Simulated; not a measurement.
# ZrCs2Cl6, a composed functional: a self-consistent calculation at fixed positions

Program: an electronic-structure code (development build), plane waves with its own PAW datasets. The cell is strained, with displaced atoms. It was generated, and needn't be a real material.

## Input

Lengths are in Å, energies in eV and positions fractional. Keys for the starting density, mixing and convergence are left out.

```yaml
crystal:
  lattice:
    - [-0.07764, 5.245202, 5.232473]
    - [5.043219, -0.054895, 5.209728]
    - [4.975037, 5.154275, 0.013287]
  atoms:
    - { symbol: Zr, position: [0.025206, 0.009948, 0.958436] }
    - { symbol: Cs, position: [0.22813, 0.223131, 0.285789] }
    - { symbol: Cs, position: [0.764877, 0.729179, 0.762045] }
    - { symbol: Cl, position: [0.715875, 0.238776, 0.260401] }
    - { symbol: Cl, position: [0.257431, 0.799148, 0.22277] }
    - { symbol: Cl, position: [0.213774, 0.770452, 0.788467] }
    - { symbol: Cl, position: [0.736887, 0.233657, 0.806859] }
    - { symbol: Cl, position: [0.246226, 0.238519, 0.770243] }
    - { symbol: Cl, position: [0.77608, 0.765341, 0.211892] }
kpoints:
  mp_grid: { grid: [3, 3, 3], shift: [0.0, 0.5, 0.0] }
magnetization:
  spin_polarized: false
scf:
  occupations: { method: gaussian, width: 0.0892 }
  lower_state_search: "off"
hamiltonian:
  pseudopotentials: { kind: paw }
  xc: { exchange: r2scan, correlation: pbesol }
basis:
  ecutwfc: 500
```

## Result

- Free energy: -22132.7559 eV per cell, -2459.1951 eV per atom (its zero depends on the PAW datasets)
- Energy extrapolated to zero smearing: -22132.7559 eV per cell
- Valence electrons: 72
- k-points at the start of the run: 14
- Spin: not polarised

Electrons near each atom are the smooth valence density's integral over a sphere (radii in Å: Zr 1.40, Cs 1.40, Cl 1.28). The spheres may overlap, only waves up to 11 Å⁻¹ are summed, and the values aren't ionic charges.

| Atom | Electrons |
|---|---|
| Zr 1 | 10.27 |
| Cs 2 | 6.70 |
| Cs 3 | 6.69 |
| Cl 4 | 6.25 |
| Cl 5 | 6.27 |
| Cl 6 | 6.49 |
| Cl 7 | 6.32 |
| Cl 8 | 6.32 |
| Cl 9 | 6.28 |

Long-wave Fourier components of the smooth valence density, as the integral over the cell of the density times exp(-iG·r), in electrons:

| h k l | d, Å | Re | Im |
|---|---|---|---|
| 1 0 0 | 6.033 | 11.3 | -1.28 |
| 0 1 0 | 5.999 | 14.4 | -0.91 |
| 1 1 1 | 5.912 | 10.7 | 0.28 |
| 0 0 1 | 5.893 | 14.4 | 1.87 |
| 1 0 1 | 5.226 | 8.52 | 3.91 |
| 1 1 0 | 5.214 | 7.87 | -1.85 |
| 0 1 1 | 5.046 | 8.26 | 2.10 |
| 2 1 1 | 3.704 | 6.02 | 4.13 |
| 1 -1 0 | 3.683 | 6.80 | -5.60 |
| 0 1 -1 | 3.678 | 6.97 | 2.00 |
| 1 0 -1 | 3.629 | 6.04 | -2.77 |
| 1 2 1 | 3.623 | 6.04 | -0.88 |
| 1 1 2 | 3.580 | 6.70 | 4.56 |
| 2 0 1 | 3.172 | 3.57 | -0.27 |

This state isn't known to be the ground state.
